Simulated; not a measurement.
# InDyPd2, PBE: a self-consistent calculation at fixed positions

Program: an electronic-structure code (development build), plane waves with its own PAW datasets. The cell is a known structure type with other elements put in, then strained and with its atoms displaced. It was generated, and needn't be a real material.

## Input

Lengths are in Å, energies in eV and positions fractional. Keys for the starting density, mixing and convergence are left out.

```yaml
crystal:
  lattice:
    - [0.054121, 3.325115, 3.183379]
    - [3.22557, 0.067365, 3.170135]
    - [3.269078, 3.355379, 0.023857]
  atoms:
    - { symbol: In, position: [0.976763, 0.9801, 0.042758] }
    - { symbol: Dy, position: [0.487142, 0.505401, 0.531703] }
    - { symbol: Pd, position: [0.246448, 0.240996, 0.264155] }
    - { symbol: Pd, position: [0.725532, 0.773023, 0.762858] }
kpoints:
  mp_grid: { grid: [5, 5, 5], shift: [0.5, 0.0, 0.0] }
magnetization:
  spin_polarized: false
scf:
  occupations: { method: fermi_dirac }
  lower_state_search: "off"
hamiltonian:
  pseudopotentials: { kind: paw }
  xc: pbe
basis:
  ecutwfc: 420
```

## Result

- Free energy: -30147.3736 eV per cell, -7536.8434 eV per atom (its zero depends on the PAW datasets)
- Energy extrapolated to zero smearing: -30146.9839 eV per cell
- Valence electrons: 69
- k-points at the start of the run: 63
- Spin: not polarised

Electrons near each atom are the smooth valence density's integral over a sphere (radii in Å: In 1.40, Dy 1.40, Pd 1.40). The spheres may overlap, only waves up to 11 Å⁻¹ are summed, and the values aren't ionic charges.

| Atom | Electrons |
|---|---|
| In 1 | 11.74 |
| Dy 2 | 18.22 |
| Pd 3 | 17.50 |
| Pd 4 | 17.50 |

Long-wave Fourier components of the smooth valence density, as its integral over the cell times exp(-iG·r), in electrons:

| h k l | d, Å | Re | Im |
|---|---|---|---|
| 1 1 1 | 3.783 | -6.30 | 2.29 |
| 0 0 1 | 3.746 | -5.76 | 0.51 |
| 1 0 0 | 3.702 | -7.41 | -0.03 |
| 0 1 0 | 3.682 | -2.94 | 1.48 |
| 1 0 1 | 3.305 | -3.43 | -2.69 |
| 0 1 1 | 3.219 | -3.40 | -1.08 |
| 1 1 0 | 3.165 | -3.51 | 1.68 |
| 1 1 2 | 2.341 | 33.4 | -7.35 |
| 2 1 1 | 2.299 | 33.5 | 0.96 |
| 0 1 -1 | 2.273 | 32.5 | 4.49 |
| 1 -1 0 | 2.272 | 32.7 | 3.55 |
| 1 2 1 | 2.260 | 32.6 | -2.60 |
| 1 0 -1 | 2.253 | 31.7 | 7.95 |
| 2 1 2 | 2.004 | -4.23 | 1.78 |

This state isn't known to be the ground state.
